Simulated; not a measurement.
# As4Sr4Lu4, r2SCAN: a self-consistent calculation at fixed positions

Program: an electronic-structure code (development build), plane waves with its own PAW datasets. The cell is a known structure type with other elements put in, at an estimated volume. It was generated, and needn't be a real material.

## Input

Lengths are in Å, energies in eV and positions fractional. Keys for the starting density, mixing and convergence are left out.

```yaml
crystal:
  lattice:
    - [8.193032, 0.0, 0.0]
    - [0.0, 4.839009, 0.0]
    - [0.0, 0.0, 8.615767]
  atoms:
    - { symbol: As, position: [0.27496, 0.25, 0.40622] }
    - { symbol: As, position: [0.22504, 0.75, 0.90622] }
    - { symbol: As, position: [0.77496, 0.25, 0.09378] }
    - { symbol: As, position: [0.72504, 0.75, 0.59378] }
    - { symbol: Sr, position: [0.00642, 0.25, 0.70636] }
    - { symbol: Sr, position: [0.49358, 0.75, 0.20636] }
    - { symbol: Sr, position: [0.50642, 0.25, 0.79364] }
    - { symbol: Sr, position: [0.99358, 0.75, 0.29364] }
    - { symbol: Lu, position: [0.157, 0.25, 0.074] }
    - { symbol: Lu, position: [0.343, 0.75, 0.574] }
    - { symbol: Lu, position: [0.657, 0.25, 0.426] }
    - { symbol: Lu, position: [0.843, 0.75, 0.926] }
kpoints:
  mp_grid: { grid: [3, 4, 2], shift: [0.0, 0.5, 0.5] }
magnetization:
  spin_polarized: false
scf:
  occupations: { method: fermi_dirac, width: 0.0668 }
  lower_state_search: "off"
hamiltonian:
  pseudopotentials: { kind: paw }
  xc: r2scan
basis:
  ecutwfc: 500
```

## Result

- Free energy: -92661.5261 eV per cell, -7721.7938 eV per atom (its zero depends on the PAW datasets)
- Energy extrapolated to zero smearing: -92661.4215 eV per cell
- Valence electrons: 200
- k-points at the start of the run: 4
- Spin: not polarised

Electrons near each atom are the smooth valence density's integral over a sphere (radii in Å: As 1.40, Sr 1.40, Lu 1.40). The spheres may overlap, only waves up to 11 Å⁻¹ are summed, and the values aren't ionic charges.

| Atom | Electrons |
|---|---|
| As 1 | 14.09 |
| As 2 | 14.09 |
| As 3 | 14.09 |
| As 4 | 14.09 |
| Sr 5 | 8.08 |
| Sr 6 | 8.08 |
| Sr 7 | 8.08 |
| Sr 8 | 8.08 |
| Lu 9 | 22.88 |
| Lu 10 | 22.88 |
| Lu 11 | 22.88 |
| Lu 12 | 22.88 |

Long-wave Fourier components of the smooth valence density, as its integral over the cell times exp(-iG·r), in electrons:

| h k l | d, Å | Re | Im |
|---|---|---|---|
| 1 0 1 | 5.937 | 42.4 | 0.00 |
| 1 0 -1 | 5.937 | 42.4 | 0.00 |
| 0 0 2 | 4.308 | 45.5 | 0.00 |
| 0 1 1 | 4.219 | -38.6 | 0.00 |
| 0 1 -1 | 4.219 | 38.6 | 0.00 |
| 2 0 0 | 4.096 | -51.6 | 0.00 |
| 1 0 2 | 3.813 | -9.75 | 0.00 |
| 1 0 -2 | 3.813 | 9.75 | 0.00 |
| 1 1 1 | 3.751 | -19.2 | 0.00 |
| 1 1 -1 | 3.751 | -19.2 | 0.00 |
| 1 -1 1 | 3.751 | 19.2 | 0.00 |
| 1 -1 -1 | 3.751 | 19.2 | 0.00 |
| 2 0 1 | 3.700 | -21.7 | 0.00 |
| 2 0 -1 | 3.700 | 21.7 | 0.00 |

This state isn't known to be the ground state.
